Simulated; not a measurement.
# TmZrF6, r2SCAN: a self-consistent calculation at fixed positions

Program: an electronic-structure code (development build), plane waves with its own PAW datasets. The cell is a known structure type with other elements put in, at an estimated volume. It was generated, and needn't be a real material.

## Input

Lengths are in Å, energies in eV and positions fractional. Keys for the starting density, mixing and convergence are left out.

```yaml
crystal:
  lattice:
    - [5.798281, 0.0, 0.0]
    - [-2.89914, 5.021464, 0.0]
    - [-2.89914, 1.673821, 4.943994]
  atoms:
    - { symbol: Tm, position: [0.0, 0.0, 0.0] }
    - { symbol: Zr, position: [0.5, 0.5, 0.5] }
    - { symbol: F, position: [0.168, 0.249, 0.252] }
    - { symbol: F, position: [0.751, 0.667, 0.252] }
    - { symbol: F, position: [0.333, 0.832, 0.252] }
    - { symbol: F, position: [0.832, 0.751, 0.748] }
    - { symbol: F, position: [0.249, 0.333, 0.748] }
    - { symbol: F, position: [0.667, 0.168, 0.748] }
kpoints:
  mp_grid: { grid: [4, 4, 4], shift: [0.0, 0.0, 0.0] }
magnetization:
  spin_polarized: false
scf:
  occupations: { method: gaussian, width: 0.0292 }
  lower_state_search: standard
hamiltonian:
  pseudopotentials: { kind: paw }
  xc: r2scan
basis:
  ecutwfc: 500
```

## Result

- Free energy: -21989.3575 eV per cell, -2748.6697 eV per atom (its zero depends on the PAW datasets)
- Energy extrapolated to zero smearing: -21989.3467 eV per cell
- Valence electrons: 77
- k-points at the start of the run: 14
- Spin: not polarised

Electrons near each atom are the smooth valence density's integral over a sphere (radii in Å: Tm 1.40, Zr 1.40, F 0.96). The spheres may overlap, only waves up to 11 Å⁻¹ are summed, and the values aren't ionic charges.

| Atom | Electrons |
|---|---|
| Tm 1 | 21.22 |
| Zr 2 | 9.92 |
| F 3 | 6.77 |
| F 4 | 6.77 |
| F 5 | 6.77 |
| F 6 | 6.77 |
| F 7 | 6.77 |
| F 8 | 6.77 |

Long-wave Fourier components of the smooth valence density, as its integral over the cell times exp(-iG·r), in electrons:

| h k l | d, Å | Re | Im |
|---|---|---|---|
| 0 0 1 | 4.944 | 10.3 | 0.00 |
| 0 1 0 | 4.756 | 10.8 | 0.00 |
| 1 -1 -1 | 4.756 | 10.8 | 0.00 |
| 1 0 0 | 4.756 | 10.8 | 0.00 |
| 1 -1 0 | 4.158 | 35.2 | 0.00 |
| 0 1 1 | 4.158 | 35.2 | 0.00 |
| 1 0 -1 | 4.158 | 35.2 | 0.00 |
| 0 1 -1 | 2.983 | 13.4 | 0.00 |
| 1 0 1 | 2.983 | 13.4 | 0.00 |
| 1 -1 -2 | 2.983 | 13.4 | 0.00 |
| 1 -2 -1 | 2.899 | 7.82 | 0.00 |
| 1 1 0 | 2.899 | 7.82 | 0.00 |
| 2 -1 -1 | 2.899 | 7.82 | 0.00 |
| 1 0 -2 | 2.554 | 9.39 | 0.00 |

This state isn't known to be the ground state.
